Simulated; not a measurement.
# SbSe4Na3, LC-ωPBE: a self-consistent calculation at fixed positions

Program: an electronic-structure code (development build), plane waves with its own PAW datasets. The cell is strained, with displaced atoms. It was generated, and needn't be a real material. It carries a charge of +1 e.

## Input

Lengths are in Å, energies in eV and positions fractional. Keys for the starting density, mixing and convergence are left out.

```yaml
crystal:
  lattice:
    - [-3.740564, 3.828057, 3.7447]
    - [3.724309, -3.74901, 3.649398]
    - [3.71918, 3.727626, -3.665653]
  atoms:
    - { symbol: Sb, position: [0.983177, 0.9115, 0.019552] }
    - { symbol: Se, position: [0.335076, 0.381185, 0.38417] }
    - { symbol: Se, position: [0.625727, 0.007315, 0.978425] }
    - { symbol: Se, position: [0.00939, 0.036845, 0.633741] }
    - { symbol: Se, position: [0.0144, 0.607789, 0.005925] }
    - { symbol: Na, position: [0.013502, 0.487963, 0.486426] }
    - { symbol: Na, position: [0.523628, 0.983457, 0.475789] }
    - { symbol: Na, position: [0.449595, 0.528167, 0.010165] }
kpoints:
  mp_grid: { grid: [2, 2, 2], shift: [0, 0, 0] }
magnetization:
  spin_polarized: false
scf:
  occupations: { method: fermi_dirac, width: 0.0198 }
hamiltonian:
  pseudopotentials: { kind: paw }
  xc: lc_wpbe
total_charge: 1
basis:
  ecutwfc: 420
```

## Result

The hybrid ran on the mesh above. Its free energy and density were then corrected to a 4×4×4 mesh, by adding the change that a PBE run showed between the two meshes.

- Free energy: -32831.2936 eV per cell, -4103.9117 eV per atom (its zero depends on the PAW datasets)
- Valence electrons: 105
- k-points at the start of the run: 8
- Spin: not polarised

Electrons near each atom are the smooth valence density's integral over a sphere (radii in Å: Sb 1.40, Se 1.40, Na 1.40). The spheres may overlap, only waves up to 11 Å⁻¹ are summed, and the values aren't ionic charges.

| Atom | Electrons |
|---|---|
| Sb 1 | 13.44 |
| Se 2 | 14.87 |
| Se 3 | 14.89 |
| Se 4 | 14.79 |
| Se 5 | 15.55 |
| Na 6 | 8.23 |
| Na 7 | 8.17 |
| Na 8 | 8.19 |

Long-wave Fourier components of the smooth valence density, as the integral over the cell of the density times exp(-iG·r), in electrons:

| h k l | d, Å | Re | Im |
|---|---|---|---|
| 1 0 0 | 5.340 | 15.6 | -4.87 |
| 1 -1 0 | 5.317 | 7.67 | 9.88 |
| 0 0 1 | 5.287 | 12.2 | -1.33 |
| 1 0 -1 | 5.257 | 13.1 | 3.67 |
| 0 1 0 | 5.234 | 8.92 | 3.35 |
| 0 1 -1 | 5.229 | 6.62 | 6.83 |
| 1 -1 1 | 3.777 | -7.47 | -6.03 |
| 1 -1 -1 | 3.722 | -6.22 | -6.87 |
| 1 1 -1 | 3.696 | -4.23 | 7.61 |
| 2 -1 0 | 3.095 | 2.34 | -34.9 |
| 1 0 1 | 3.079 | -4.28 | 23.0 |
| 2 -1 -1 | 3.064 | -2.92 | -25.4 |
| 2 0 -1 | 3.061 | -0.38 | -18.7 |
| 1 -2 1 | 3.047 | -6.81 | 11.8 |

This state isn't known to be the ground state.
